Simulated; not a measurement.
# K2SrWF6, PBE +U: a self-consistent calculation at fixed positions

Program: an electronic-structure code (development build), plane waves with its own PAW datasets. The cell is a known structure type with other elements put in, at an estimated volume. It was generated, and needn't be a real material.

## Input

Lengths are in Å, energies in eV and positions fractional. Keys for the starting density, mixing and convergence are left out.

```yaml
crystal:
  lattice:
    - [0.0, 4.101923, 4.101923]
    - [4.101923, 0.0, 4.101923]
    - [4.101923, 4.101923, 0.0]
  atoms:
    - { symbol: K, position: [0.25, 0.25, 0.25] }
    - { symbol: K, position: [0.75, 0.75, 0.75] }
    - { symbol: Sr, position: [0.5, 0.5, 0.5] }
    - { symbol: W, position: [0.0, 0.0, 0.0] }
    - { symbol: F, position: [0.7775, 0.2225, 0.2225] }
    - { symbol: F, position: [0.2225, 0.7775, 0.2225] }
    - { symbol: F, position: [0.2225, 0.7775, 0.7775] }
    - { symbol: F, position: [0.7775, 0.2225, 0.7775] }
    - { symbol: F, position: [0.2225, 0.2225, 0.7775] }
    - { symbol: F, position: [0.7775, 0.7775, 0.2225] }
kpoints:
  mp_grid: { grid: [4, 4, 4], shift: [0.0, 0.0, 0.0] }
magnetization:
  spin_polarized: true
scf:
  occupations: { method: fermi_dirac }
hamiltonian:
  pseudopotentials: { kind: paw }
  xc: pbe
  hubbard:
    projectors: all-electron-ortho-atomic
    sites: [{ species: W, l: d, u_eff: 1.0 }, { species: F, l: p, u_eff: 0.0 }]
    v: [{ species: [W, F], l: [d, p], v: 0.8, r_cut: 2.19 }]
basis:
  ecutwfc: 420
```

## Result

- Free energy: -21855.6440 eV per cell, -2185.5644 eV per atom (its zero depends on the PAW datasets)
- Energy extrapolated to zero smearing: -21855.6063 eV per cell
- Valence electrons: 84
- k-points at the start of the run: 8
- Spin: collinear
- Total spin moment of the cell: about 2.8 μB

Electrons near each atom are the smooth valence density's integral over a sphere (radii in Å: K 1.40, Sr 1.40, W 1.40, F 0.96). The spheres may overlap, only waves up to 11 Å⁻¹ are summed, and the values aren't ionic charges. The spin moments are the program's own, from other spheres that don't overlap.

| Atom | Electrons | Spin moment, μB |
|---|---|---|
| K 1 | 7.89 | 0.01 |
| K 2 | 7.89 | 0.01 |
| Sr 3 | 8.40 | 0.01 |
| W 4 | 14.94 | 0.95 |
| F 5 | 6.88 | 0.06 |
| F 6 | 6.88 | 0.06 |
| F 7 | 6.88 | 0.06 |
| F 8 | 6.88 | 0.06 |
| F 9 | 6.88 | 0.06 |
| F 10 | 6.88 | 0.06 |

Long-wave Fourier components of the smooth valence density, as its integral over the cell times exp(-iG·r), in electrons:

| h k l | d, Å | Re | Im |
|---|---|---|---|
| 0 0 1 | 4.737 | 10.1 | 0.00 |
| 0 1 0 | 4.737 | 10.1 | 0.00 |
| 1 0 0 | 4.737 | 10.1 | 0.00 |
| 1 1 1 | 4.737 | 10.1 | 0.00 |
| 0 1 1 | 4.102 | 16.5 | 0.00 |
| 1 0 1 | 4.102 | 16.5 | 0.00 |
| 1 1 0 | 4.102 | 16.5 | 0.00 |
| 0 1 -1 | 2.901 | 11.9 | 0.00 |
| 1 0 -1 | 2.901 | 11.9 | 0.00 |
| 1 1 2 | 2.901 | 11.9 | 0.00 |
| 1 2 1 | 2.901 | 11.9 | 0.00 |
| 1 -1 0 | 2.901 | 11.9 | 0.00 |
| 2 1 1 | 2.901 | 11.9 | 0.00 |
| 1 1 -1 | 2.474 | 0.81 | 0.00 |

This state isn't known to be the ground state.
